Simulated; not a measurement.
# K6Ag6As4, r2SCAN: a self-consistent calculation at fixed positions

Program: an electronic-structure code (development build), plane waves with its own PAW datasets. The cell is a slab in vacuum. It was generated, and needn't be a real material.

## Input

Lengths are in Å, energies in eV and positions fractional. Keys for the starting density, mixing and convergence are left out.

```yaml
crystal:
  lattice:
    - [8.085598, 0.0, 0.0]
    - [-0.042782, 6.046911, 0.0]
    - [0.0, 0.0, 18.996258]
  atoms:
    - { symbol: K, position: [0.620448, 0.730805, 0.089905] }
    - { symbol: K, position: [0.894852, 0.204603, 0.338086] }
    - { symbol: Ag, position: [0.251319, 0.953206, 0.207814] }
    - { symbol: Ag, position: [0.520361, 0.411139, 0.490174] }
    - { symbol: Ag, position: [0.211336, 0.390178, 0.225186] }
    - { symbol: Ag, position: [0.556716, 0.955709, 0.481368] }
    - { symbol: Ag, position: [0.108819, 0.733799, 0.087506] }
    - { symbol: Ag, position: [0.368217, 0.17818, 0.350611] }
    - { symbol: K, position: [0.305117, 0.198367, 0.035843] }
    - { symbol: K, position: [0.611701, 0.669846, 0.290913] }
    - { symbol: K, position: [0.866799, 0.218642, 0.155819] }
    - { symbol: K, position: [0.127718, 0.678052, 0.392364] }
    - { symbol: As, position: [0.494871, 0.169333, 0.21914] }
    - { symbol: As, position: [0.752332, 0.683691, 0.481157] }
    - { symbol: As, position: [0.973791, 0.708647, 0.224621] }
    - { symbol: As, position: [0.315556, 0.152284, 0.479612] }
kpoints:
  mp_grid: { grid: [3, 3, 1], shift: [0.0, 0.5, 0.0] }
magnetization:
  spin_polarized: false
scf:
  occupations: { method: fermi_dirac, width: 0.0179 }
  lower_state_search: "off"
hamiltonian:
  pseudopotentials: { kind: paw }
  xc: r2scan
basis:
  ecutwfc: 500
```

## Result

- Free energy: -74336.4600 eV per cell, -4646.0287 eV per atom (its zero depends on the PAW datasets)
- Energy extrapolated to zero smearing: -74336.4526 eV per cell
- Valence electrons: 228
- k-points at the start of the run: 5
- Spin: not polarised

Electrons near each atom are the smooth valence density's integral over a sphere (radii in Å: K 1.40, Ag 1.40, As 1.40). The spheres may overlap, only waves up to 11 Å⁻¹ are summed, and the values aren't ionic charges.

| Atom | Electrons |
|---|---|
| K 1 | 7.80 |
| K 2 | 7.80 |
| Ag 3 | 18.17 |
| Ag 4 | 18.21 |
| Ag 5 | 18.04 |
| Ag 6 | 18.32 |
| Ag 7 | 17.95 |
| Ag 8 | 18.06 |
| K 9 | 7.81 |
| K 10 | 7.83 |
| K 11 | 7.85 |
| K 12 | 7.81 |
| As 13 | 14.13 |
| As 14 | 14.07 |
| As 15 | 13.99 |
| As 16 | 14.34 |

Long-wave Fourier components of the smooth valence density, as its integral over the cell times exp(-iG·r), in electrons:

| h k l | d, Å | Re | Im |
|---|---|---|---|
| 0 0 1 | 18.996 | -41.9 | -133 |
| 0 0 2 | 9.498 | 5.00 | -9.58 |
| 1 0 0 | 8.085 | -31.3 | -40.0 |
| 1 0 1 | 7.439 | 11.8 | -18.8 |
| 1 0 -1 | 7.439 | 83.9 | -16.1 |
| 0 0 3 | 6.332 | -63.9 | -6.37 |
| 1 0 2 | 6.157 | -41.8 | 1.67 |
| 1 0 -2 | 6.157 | -27.5 | 44.2 |
| 0 1 0 | 6.047 | 14.3 | -6.59 |
| 0 1 1 | 5.762 | -9.62 | 8.60 |
| 0 1 -1 | 5.762 | 4.83 | 27.9 |
| 0 1 2 | 5.101 | 20.2 | 13.1 |
| 0 1 -2 | 5.101 | -21.9 | 11.0 |
| 1 0 3 | 4.985 | 27.4 | -4.92 |

This state isn't known to be the ground state.
